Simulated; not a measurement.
# Ni4O8H8, PBE +U: a self-consistent calculation at fixed positions

Program: an electronic-structure code (development build), plane waves with its own PAW datasets. The cell is a known structure type with other elements put in, at an estimated volume. It was generated, and needn't be a real material.

## Input

Lengths are in Å, energies in eV and positions fractional. Keys for the starting density, mixing and convergence are left out.

```yaml
crystal:
  lattice:
    - [4.83518693, 0.0, 0.0]
    - [0.0, 8.57664459, 0.0]
    - [0.0, 0.0, 2.93878808]
  atoms:
    - { symbol: Ni, position: [0.0, 0.0, 0.0] }
    - { symbol: Ni, position: [0.0, 0.5, 0.0] }
    - { symbol: Ni, position: [0.5, 0.25, 0.5] }
    - { symbol: Ni, position: [0.5, 0.75, 0.5] }
    - { symbol: O, position: [0.353, 0.1215, 0.0] }
    - { symbol: O, position: [0.353, 0.6215, 0.0] }
    - { symbol: O, position: [0.647, 0.3785, 0.0] }
    - { symbol: O, position: [0.647, 0.8785, 0.0] }
    - { symbol: O, position: [0.853, 0.1285, 0.5] }
    - { symbol: O, position: [0.853, 0.6285, 0.5] }
    - { symbol: O, position: [0.147, 0.3715, 0.5] }
    - { symbol: O, position: [0.147, 0.8715, 0.5] }
    - { symbol: H, position: [0.5219, 0.02075, 0.0] }
    - { symbol: H, position: [0.5219, 0.52075, 0.0] }
    - { symbol: H, position: [0.4781, 0.47925, 0.0] }
    - { symbol: H, position: [0.4781, 0.97925, 0.0] }
    - { symbol: H, position: [0.0219, 0.22925, 0.5] }
    - { symbol: H, position: [0.0219, 0.72925, 0.5] }
    - { symbol: H, position: [0.9781, 0.27075, 0.5] }
    - { symbol: H, position: [0.9781, 0.77075, 0.5] }
kpoints:
  mp_grid: { grid: [4, 2, 6], shift: [0.0, 0.5, 0.5] }
magnetization:
  spin_polarized: true
scf:
  occupations: { method: methfessel_paxton, width: 0.0205 }
hamiltonian:
  pseudopotentials: { kind: paw }
  xc: pbe
  hubbard:
    projectors: all-electron-ortho-atomic
    sites: [{ species: Ni, l: d, u_eff: 5.22 }]
basis:
  ecutwfc: 420
```

## Result

- Free energy: -27977.1715 eV per cell, -1398.8586 eV per atom (its zero depends on the PAW datasets)
- Energy extrapolated to zero smearing: -27977.1715 eV per cell
- Valence electrons: 128
- k-points at the start of the run: 24 (the crystal's symmetry wasn't imposed)
- Spin: collinear
- Total spin moment of the cell: about 0.0 μB

Electrons near each atom are the smooth valence density's integral over a sphere (radii in Å: Ni 1.38, O 0.95, H 0.66). The spheres may overlap, only waves up to 11 Å⁻¹ are summed, and the values aren't ionic charges. The spin moments are the program's own, from other spheres that don't overlap.

| Atom | Electrons | Spin moment, μB |
|---|---|---|
| Ni 1 | 18.25 | -1.63 |
| Ni 2 | 18.25 | -1.63 |
| Ni 3 | 18.25 | 1.63 |
| Ni 4 | 18.25 | 1.63 |
| O 5 | 5.81 | 0.03 |
| O 6 | 5.81 | 0.03 |
| O 7 | 5.81 | 0.03 |
| O 8 | 5.81 | 0.03 |
| O 9 | 5.81 | -0.03 |
| O 10 | 5.81 | -0.03 |
| O 11 | 5.81 | -0.03 |
| O 12 | 5.81 | -0.03 |
| H 13 | 1.29 | 0.00 |
| H 14 | 1.29 | 0.00 |
| H 15 | 1.29 | 0.00 |
| H 16 | 1.29 | 0.00 |
| H 17 | 1.29 | 0.00 |
| H 18 | 1.29 | 0.00 |
| H 19 | 1.29 | 0.00 |
| H 20 | 1.29 | 0.00 |

Long-wave Fourier components of the smooth valence density, as its integral over the cell times exp(-iG·r), in electrons:

| h k l | d, Å | Re | Im |
|---|---|---|---|
| 1 2 0 | 3.208 | 49.9 | 0.00 |
| 1 -2 0 | 3.208 | 49.9 | 0.00 |
| 1 0 1 | 2.511 | 26.3 | 0.00 |
| 1 0 -1 | 2.511 | 26.3 | 0.00 |
| 0 2 1 | 2.424 | 53.4 | 0.00 |
| 0 2 -1 | 2.424 | 53.4 | 0.00 |
| 2 0 0 | 2.418 | 43.7 | 0.00 |
| 1 2 1 | 2.167 | -21.1 | 0.00 |
| 1 2 -1 | 2.167 | -21.1 | 0.00 |
| 1 -2 1 | 2.167 | 21.1 | 0.00 |
| 1 -2 -1 | 2.167 | 21.1 | 0.00 |
| 0 4 0 | 2.144 | 20.7 | 0.00 |
| 2 2 0 | 2.106 | 24.8 | 0.00 |
| 2 -2 0 | 2.106 | -24.8 | 0.00 |

This state isn't known to be the ground state.
